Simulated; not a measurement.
# Na2Mn2Cl6, PBE: a self-consistent calculation at fixed positions

Program: an electronic-structure code (development build), plane waves with its own PAW datasets. The cell matches entry 2107213 of the Crystallography Open Database, at 1.021 times its volume per atom.

## Input

Lengths are in Å, energies in eV and positions fractional. Keys for the starting density, mixing and convergence are left out.

```yaml
crystal:
  lattice:
    - [6.636037, 0.0, 0.0]
    - [-3.318019, 5.746983, 0.0]
    - [-3.318019, 1.915661, 6.251427]
  atoms:
    - { symbol: Na, position: [0.1449, 0.8551, 0.4347] }
    - { symbol: Na, position: [0.8551, 0.1449, 0.5653] }
    - { symbol: Mn, position: [0.3407, 0.6593, 0.0221] }
    - { symbol: Mn, position: [0.6593, 0.3407, 0.9779] }
    - { symbol: Cl, position: [0.449, 0.9328, 0.2331] }
    - { symbol: Cl, position: [0.0672, 0.2831, 0.2331] }
    - { symbol: Cl, position: [0.7169, 0.551, 0.2331] }
    - { symbol: Cl, position: [0.551, 0.0672, 0.7669] }
    - { symbol: Cl, position: [0.9328, 0.7169, 0.7669] }
    - { symbol: Cl, position: [0.2831, 0.449, 0.7669] }
kpoints:
  mp_grid: { grid: [4, 4, 3], shift: [0.5, 0.5, 0.0] }
magnetization:
  spin_polarized: false
scf:
  occupations: { method: fermi_dirac, width: 0.0169 }
  lower_state_search: "off"
hamiltonian:
  pseudopotentials: { kind: paw }
  xc: pbe
basis:
  ecutwfc: 420
```

## Result

- Free energy: -17255.1487 eV per cell, -1725.5149 eV per atom (its zero depends on the PAW datasets)
- Energy extrapolated to zero smearing: -17255.1252 eV per cell
- Valence electrons: 90
- k-points at the start of the run: 24
- Spin: not polarised

Electrons near each atom are the smooth valence density's integral over a sphere (radii in Å: Na 1.40, Mn 1.40, Cl 1.28). The spheres may overlap, only waves up to 11 Å⁻¹ are summed, and the values aren't ionic charges.

| Atom | Electrons |
|---|---|
| Na 1 | 8.24 |
| Na 2 | 8.24 |
| Mn 3 | 13.96 |
| Mn 4 | 13.96 |
| Cl 5 | 6.20 |
| Cl 6 | 6.20 |
| Cl 7 | 6.19 |
| Cl 8 | 6.20 |
| Cl 9 | 6.20 |
| Cl 10 | 6.19 |

Long-wave Fourier components of the smooth valence density, as its integral over the cell times exp(-iG·r), in electrons:

| h k l | d, Å | Re | Im |
|---|---|---|---|
| 0 0 1 | 6.251 | 15.7 | 0.00 |
| 0 1 0 | 5.495 | -7.24 | 0.00 |
| 1 -1 -1 | 5.495 | -7.24 | 0.00 |
| 1 0 0 | 5.495 | -7.24 | 0.00 |
| 1 -1 0 | 4.900 | -17.4 | 0.00 |
| 1 0 -1 | 4.900 | -17.4 | 0.00 |
| 0 1 1 | 4.900 | -17.4 | 0.00 |
| 0 1 -1 | 3.633 | -25.2 | 0.00 |
| 1 0 1 | 3.633 | -25.2 | 0.00 |
| 1 -1 -2 | 3.633 | -25.2 | 0.00 |
| 1 1 0 | 3.318 | 24.1 | 0.00 |
| 1 -2 -1 | 3.318 | 24.1 | 0.00 |
| 2 -1 -1 | 3.318 | 24.1 | 0.00 |
| 0 1 2 | 3.141 | -6.90 | 0.00 |

This state isn't known to be the ground state.
